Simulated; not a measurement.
# O4SmClBi2Be2Cu2, r2SCAN +U: a self-consistent calculation at fixed positions

Program: an electronic-structure code (development build), plane waves with its own PAW datasets. The cell is a stack of two films. It was generated, and needn't be a real material.

## Input

Lengths are in Å, energies in eV and positions fractional. Keys for the starting density, mixing and convergence are left out.

```yaml
crystal:
  lattice:
    - [3.207464, -0.027315, 0.029069]
    - [0.03195, -3.949639, 0.139276]
    - [0.126587, -0.518516, 13.769894]
  symmetry: { detect: false, time_reversal: true }
  atoms:
    - { symbol: O, position: [0.810211, 0.644864, 0.173063] }
    - { symbol: O, position: [0.339448, 0.172421, 0.172904] }
    - { symbol: O, position: [0.817559, 0.669293, 0.409333] }
    - { symbol: O, position: [0.340229, 0.169795, 0.406211] }
    - { symbol: Sm, position: [0.823952, 0.16887, 0.294197] }
    - { symbol: Cl, position: [0.814208, 0.115721, 0.663214] }
    - { symbol: Bi, position: [0.346919, 0.637305, 0.075248] }
    - { symbol: Bi, position: [0.325473, 0.660798, 0.50842] }
    - { symbol: Be, position: [0.536175, 0.210736, 0.812811] }
    - { symbol: Be, position: [0.571901, 0.737266, 0.923459] }
    - { symbol: Cu, position: [0.037474, 0.680322, 0.817416] }
    - { symbol: Cu, position: [0.023181, 0.204026, 0.927679] }
kpoints:
  mp_grid: { grid: [6, 5, 2], shift: [0.0, 0.5, 0.0] }
magnetization:
  spin_polarized: false
scf:
  occupations: { method: fermi_dirac, width: 0.1182 }
hamiltonian:
  pseudopotentials: { kind: paw }
  xc: r2scan
  hubbard:
    projectors: all-electron-ortho-atomic
    sites:
      - { species: Cu, l: d, u_eff: 6.79 }
      - { species: Sm, l: f, u_eff: 5.06 }
basis:
  ecutwfc: 500
```

## Result

- Free energy: -49878.8260 eV per cell, -4156.5688 eV per atom (its zero depends on the PAW datasets)
- Energy extrapolated to zero smearing: -49878.7255 eV per cell
- Valence electrons: 119
- k-points at the start of the run: 32
- Spin: not polarised

Electrons near each atom are the smooth valence density's integral over a sphere (radii in Å: O 0.95, Sm 1.40, Cl 1.28, Bi 1.40, Be 1.31, Cu 1.40). The spheres may overlap, only waves up to 11 Å⁻¹ are summed, and the values aren't ionic charges.

| Atom | Electrons |
|---|---|
| O 1 | 5.76 |
| O 2 | 5.71 |
| O 3 | 5.77 |
| O 4 | 5.73 |
| Sm 5 | 13.87 |
| Cl 6 | 6.23 |
| Bi 7 | 13.04 |
| Bi 8 | 12.82 |
| Be 9 | 1.83 |
| Be 10 | 2.28 |
| Cu 11 | 18.70 |
| Cu 12 | 18.76 |

Eigenvalues of the Hubbard occupation matrices (for one spin):

- Sm 5 4f: 0.01 0.01 0.01 0.03 0.63 0.99 0.99
- Cu 11 3d: 0.98 0.99 0.99 0.99 0.99
- Cu 12 3d: 0.98 0.99 0.99 0.99 0.99

Long-wave Fourier components of the smooth valence density, as its integral over the cell times exp(-iG·r), in electrons:

| h k l | d, Å | Re | Im |
|---|---|---|---|
| 0 0 1 | 13.742 | 13.2 | -3.96 |
| 0 0 2 | 6.871 | 2.80 | 21.1 |
| 0 0 3 | 4.580 | -17.6 | 2.19 |
| 0 1 0 | 3.941 | -5.67 | 1.90 |
| 0 1 1 | 3.864 | -12.8 | -8.04 |
| 0 1 -1 | 3.718 | 7.49 | -2.09 |
| 0 1 2 | 3.531 | 2.68 | 7.67 |
| 0 0 4 | 3.435 | -8.55 | 0.40 |
| 0 1 -2 | 3.316 | -15.0 | -1.43 |
| 1 0 0 | 3.207 | 24.0 | -6.99 |
| 1 0 1 | 3.135 | 22.8 | 13.3 |
| 1 0 -1 | 3.111 | 9.63 | -24.9 |
| 0 1 3 | 3.101 | 44.4 | -15.5 |
| 1 0 2 | 2.925 | -13.2 | 8.61 |

This state isn't known to be the ground state.
